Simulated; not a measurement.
# H4Cr2Hg, ωPBEh: a self-consistent calculation at fixed positions

Program: an electronic-structure code (development build), plane waves with its own PAW datasets. The cell is a crystal's, with a point defect. It was generated, and needn't be a real material.

## Input

Lengths are in Å, energies in eV and positions fractional. Keys for the starting density, mixing and convergence are left out.

```yaml
crystal:
  lattice:
    - [-2.310774, 4.462058, 2.261749]
    - [2.1765, -0.01747, 2.162416]
    - [2.203665, 2.199792, -0.044635]
  atoms:
    - { symbol: H, position: [0.125286, 0.385027, 0.246679] }
    - { symbol: H, position: [0.641344, 0.837312, 0.26213] }
    - { symbol: H, position: [0.349111, 0.172884, 0.77364] }
    - { symbol: H, position: [0.888373, 0.649504, 0.690958] }
    - { symbol: Cr, position: [0.010515, 0.921962, 0.038557] }
    - { symbol: Cr, position: [0.483982, 0.506865, 0.968739] }
    - { symbol: Hg, position: [0.232799, 0.790016, 0.602468] }
kpoints:
  mp_grid: { grid: [2, 5, 5], shift: [0, 0, 0] }
magnetization:
  spin_polarized: false
scf:
  occupations: { method: fermi_dirac }
hamiltonian:
  pseudopotentials: { kind: paw }
  xc: wpbeh
basis:
  ecutwfc: 420
```

## Result

The hybrid ran on the mesh above. Its free energy and density were then corrected to a 4×7×7 mesh, by adding the change that a PBE run showed between the two meshes.

- Free energy: -20598.5994 eV per cell, -2942.6571 eV per atom (its zero depends on the PAW datasets)
- Valence electrons: 52
- k-points at the start of the run: 26
- Spin: not polarised

Electrons near each atom are the smooth valence density's integral over a sphere (radii in Å: H 0.66, Cr 1.40, Hg 1.40). The spheres may overlap, only waves up to 11 Å⁻¹ are summed, and the values aren't ionic charges.

| Atom | Electrons |
|---|---|
| H 1 | 0.89 |
| H 2 | 0.69 |
| H 3 | 0.88 |
| H 4 | 0.74 |
| Cr 5 | 16.59 |
| Cr 6 | 15.21 |
| Hg 7 | 21.70 |

Long-wave Fourier components of the smooth valence density, as its integral over the cell times exp(-iG·r), in electrons:

| h k l | d, Å | Re | Im |
|---|---|---|---|
| 1 0 0 | 5.228 | 2.08 | -18.8 |
| 1 0 1 | 2.672 | 5.66 | 4.02 |
| 0 1 0 | 2.639 | 1.50 | 15.2 |
| 0 1 1 | 2.635 | -8.41 | -6.23 |
| 2 0 0 | 2.614 | 6.00 | -1.77 |
| 0 0 1 | 2.579 | 7.78 | 6.04 |
| 1 -1 0 | 2.537 | 5.90 | -6.99 |
| 1 1 1 | 2.511 | 8.79 | 11.2 |
| 1 -1 -1 | 2.222 | 17.5 | 4.83 |
| 2 0 1 | 2.220 | 20.0 | -3.62 |
| 1 1 0 | 2.208 | 21.1 | 2.42 |
| 1 0 -1 | 2.068 | -5.85 | 7.47 |
| 2 -1 0 | 2.040 | -4.94 | 1.30 |
| 2 1 1 | 2.014 | 5.45 | 4.43 |

This state isn't known to be the ground state.
